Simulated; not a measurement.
# Li2TiO2, r2SCAN50: a self-consistent calculation at fixed positions

Program: an electronic-structure code (development build), plane waves with its own PAW datasets. The cell is a known structure type with other elements put in, at an estimated volume. It was generated, and needn't be a real material.

## Input

Lengths are in Å, energies in eV and positions fractional. Keys for the starting density, mixing and convergence are left out.

```yaml
crystal:
  lattice:
    - [1.61884851, 2.80392615, 0.0]
    - [-1.61884851, 2.80392615, 0.0]
    - [0.0, 0.0, 5.37386698]
  atoms:
    - { symbol: Li, position: [0.6667, 0.6666, 0.391] }
    - { symbol: Li, position: [0.3333, 0.3334, 0.609] }
    - { symbol: Ti, position: [0.0, 0.0, 0.0], spin: 1.0 }
    - { symbol: O, position: [0.3333, 0.3334, 0.249] }
    - { symbol: O, position: [0.6667, 0.6666, 0.751] }
kpoints:
  mp_grid: { grid: [6, 6, 4], shift: [0, 0, 0] }
magnetization:
  spin_polarized: true
scf:
  occupations: { method: gaussian, width: 0.1931 }
hamiltonian:
  pseudopotentials: { kind: paw }
  xc: r2scan50
basis:
  ecutwfc: 500
```

## Result

- Free energy: -4053.9168 eV per cell, -810.7834 eV per atom (its zero depends on the PAW datasets)
- Energy extrapolated to zero smearing: -4053.9168 eV per cell
- Valence electrons: 30
- k-points at the start of the run: 47
- Spin: collinear
- Total spin moment of the cell: about 2.0 μB

Electrons near each atom are the smooth valence density's integral over a sphere (radii in Å: Li 1.40, Ti 1.40, O 0.95). The spheres may overlap, only waves up to 11 Å⁻¹ are summed, and the values aren't ionic charges. The spin moments are the program's own, from other spheres that don't overlap.

| Atom | Electrons | Spin moment, μB |
|---|---|---|
| Li 1 | 3.74 | 0.00 |
| Li 2 | 3.74 | 0.00 |
| Ti 3 | 10.83 | 1.50 |
| O 4 | 5.77 | 0.03 |
| O 5 | 5.77 | 0.03 |

Long-wave Fourier components of the smooth valence density, as its integral over the cell times exp(-iG·r), in electrons:

| h k l | d, Å | Re | Im |
|---|---|---|---|
| 0 0 1 | 5.374 | 6.25 | 0.00 |
| 0 1 0 | 2.804 | 0.69 | 0.00 |
| 1 0 0 | 2.804 | 0.70 | 0.00 |
| 1 1 0 | 2.804 | 0.70 | 0.00 |
| 0 0 2 | 2.687 | -1.04 | 0.00 |
| 0 1 1 | 2.486 | 2.65 | 0.00 |
| 0 1 -1 | 2.486 | 12.6 | 0.00 |
| 1 0 1 | 2.486 | 2.65 | 0.00 |
| 1 0 -1 | 2.486 | 12.6 | 0.00 |
| 1 1 1 | 2.486 | 12.6 | 0.00 |
| 1 1 -1 | 2.486 | 2.65 | 0.00 |
| 0 1 2 | 1.940 | 4.90 | 0.00 |
| 0 1 -2 | 1.940 | 9.92 | 0.00 |
| 1 0 2 | 1.940 | 4.90 | 0.00 |

This state isn't known to be the ground state. A hybrid can settle in a wrong state on a partly filled d or f shell, so these values are doubtful.
